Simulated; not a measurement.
# O2S2U2, ωPBEh: a self-consistent calculation at fixed positions

Program: an electronic-structure code (development build), plane waves with its own PAW datasets. The cell is a known structure type with other elements put in, at an estimated volume. It was generated, and needn't be a real material.

## Input

Lengths are in Å, energies in eV and positions fractional. Keys for the starting density, mixing and convergence are left out.

```yaml
crystal:
  lattice:
    - [3.821216, 0.0, 0.0]
    - [0.0, 3.821216, 0.0]
    - [0.0, 0.0, 6.835285]
  atoms:
    - { symbol: O, position: [0.0, 0.0, 0.0] }
    - { symbol: O, position: [0.5, 0.5, 0.0] }
    - { symbol: S, position: [0.0, 0.5, 0.627] }
    - { symbol: S, position: [0.5, 0.0, 0.373] }
    - { symbol: U, position: [0.0, 0.5, 0.192] }
    - { symbol: U, position: [0.5, 0.0, 0.808] }
kpoints:
  mp_grid: { grid: [3, 3, 2], shift: [0, 0, 0] }
magnetization:
  spin_polarized: false
scf:
  occupations: { method: fermi_dirac }
hamiltonian:
  pseudopotentials: { kind: paw }
  xc: wpbeh
basis:
  ecutwfc: 420
```

## Result

The hybrid ran on the mesh above. Its free energy and density were then corrected to a 5×5×3 mesh, by adding the change that a PBE run showed between the two meshes.

- Free energy: -31101.0560 eV per cell, -5183.5093 eV per atom (its zero depends on the PAW datasets)
- Valence electrons: 52
- Spin: not polarised

Electrons near each atom are the smooth valence density's integral over a sphere (radii in Å: O 0.95, S 1.32, U 1.40). The spheres may overlap, only waves up to 11 Å⁻¹ are summed, and the values aren't ionic charges.

| Atom | Electrons |
|---|---|
| O 1 | 5.82 |
| O 2 | 5.82 |
| S 3 | 5.42 |
| S 4 | 5.42 |
| U 5 | 10.79 |
| U 6 | 10.79 |

Long-wave Fourier components of the smooth valence density, as the integral over the cell of the density times exp(-iG·r), in electrons:

| h k l | d, Å | Re | Im |
|---|---|---|---|
| 0 0 1 | 6.835 | 12.2 | 0.00 |
| 0 0 2 | 3.418 | -0.32 | 0.00 |
| 0 1 1 | 3.335 | 0.00 | 7.31 |
| 0 1 -1 | 3.335 | 0.00 | -7.31 |
| 1 0 1 | 3.335 | 0.00 | -7.31 |
| 1 0 -1 | 3.335 | 0.00 | 7.31 |
| 1 1 0 | 2.702 | -4.92 | 0.00 |
| 1 -1 0 | 2.702 | -4.92 | 0.00 |
| 0 1 2 | 2.547 | 0.00 | 9.15 |
| 0 1 -2 | 2.547 | 0.00 | -9.15 |
| 1 0 2 | 2.547 | 0.00 | -9.15 |
| 1 0 -2 | 2.547 | 0.00 | 9.15 |
| 1 1 1 | 2.513 | 7.75 | -0.01 |
| 1 1 -1 | 2.513 | 7.75 | 0.01 |

A later search on this cell and these settings reached a state 77 meV per atom lower, so the state above isn't the ground state.
